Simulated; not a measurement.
# RbHoS2, r2SCAN: a self-consistent calculation at fixed positions

Program: an electronic-structure code (development build), plane waves with its own PAW datasets. The cell is a known structure type with other elements put in, then strained and with its atoms displaced. It was generated, and needn't be a real material.

## Input

Lengths are in Å, energies in eV and positions fractional. Keys for the starting density, mixing and convergence are left out.

```yaml
crystal:
  lattice:
    - [4.032173, -0.023543, -0.002931]
    - [-2.036476, 3.598623, 0.014172]
    - [-2.028213, 1.234073, 7.595178]
  atoms:
    - { symbol: Rb, position: [0.940825, 0.985149, 0.998681] }
    - { symbol: Ho, position: [0.520474, 0.489233, 0.558964] }
    - { symbol: S, position: [0.333186, 0.768698, 0.716972] }
    - { symbol: S, position: [0.820198, 0.316695, 0.282329] }
kpoints:
  mp_grid: { grid: [5, 5, 3], shift: [0.5, 0.5, 0.5] }
magnetization:
  spin_polarized: false
scf:
  occupations: { method: fermi_dirac }
  lower_state_search: standard
hamiltonian:
  pseudopotentials: { kind: paw }
  xc: r2scan
basis:
  ecutwfc: 500
```

## Result

- Free energy: -16423.7694 eV per cell, -4105.9423 eV per atom (its zero depends on the PAW datasets)
- Energy extrapolated to zero smearing: -16423.5826 eV per cell
- Valence electrons: 42
- k-points at the start of the run: 38
- Spin: not polarised

Electrons near each atom are the smooth valence density's integral over a sphere (radii in Å: Rb 1.40, Ho 1.40, S 1.32). The spheres may overlap, only waves up to 11 Å⁻¹ are summed, and the values aren't ionic charges.

| Atom | Electrons |
|---|---|
| Rb 1 | 7.54 |
| Ho 2 | 18.87 |
| S 3 | 5.57 |
| S 4 | 5.20 |

Long-wave Fourier components of the smooth valence density, as the integral over the cell of the density times exp(-iG·r), in electrons:

| h k l | d, Å | Re | Im |
|---|---|---|---|
| 0 0 1 | 7.589 | -12.3 | 6.87 |
| 0 0 2 | 3.795 | 9.86 | -10.4 |
| 0 1 0 | 3.539 | -10.8 | -0.21 |
| 1 -1 -1 | 3.493 | -7.10 | -1.75 |
| 1 0 0 | 3.458 | -10.3 | 3.72 |
| 0 1 1 | 3.428 | 12.9 | -2.27 |
| 1 -1 0 | 3.369 | 12.6 | -0.12 |
| 1 0 -1 | 3.341 | 13.0 | 8.07 |
| 0 1 -1 | 3.025 | 21.8 | 4.65 |
| 1 -1 -2 | 3.008 | 19.9 | 7.03 |
| 1 0 1 | 2.983 | 20.4 | -7.34 |
| 0 1 2 | 2.827 | -3.84 | 7.79 |
| 1 -1 1 | 2.785 | -7.14 | 7.88 |
| 1 0 -2 | 2.771 | -5.12 | -7.02 |

This state isn't known to be the ground state. Spin polarisation was switched off, and a magnetic state may lie much lower.
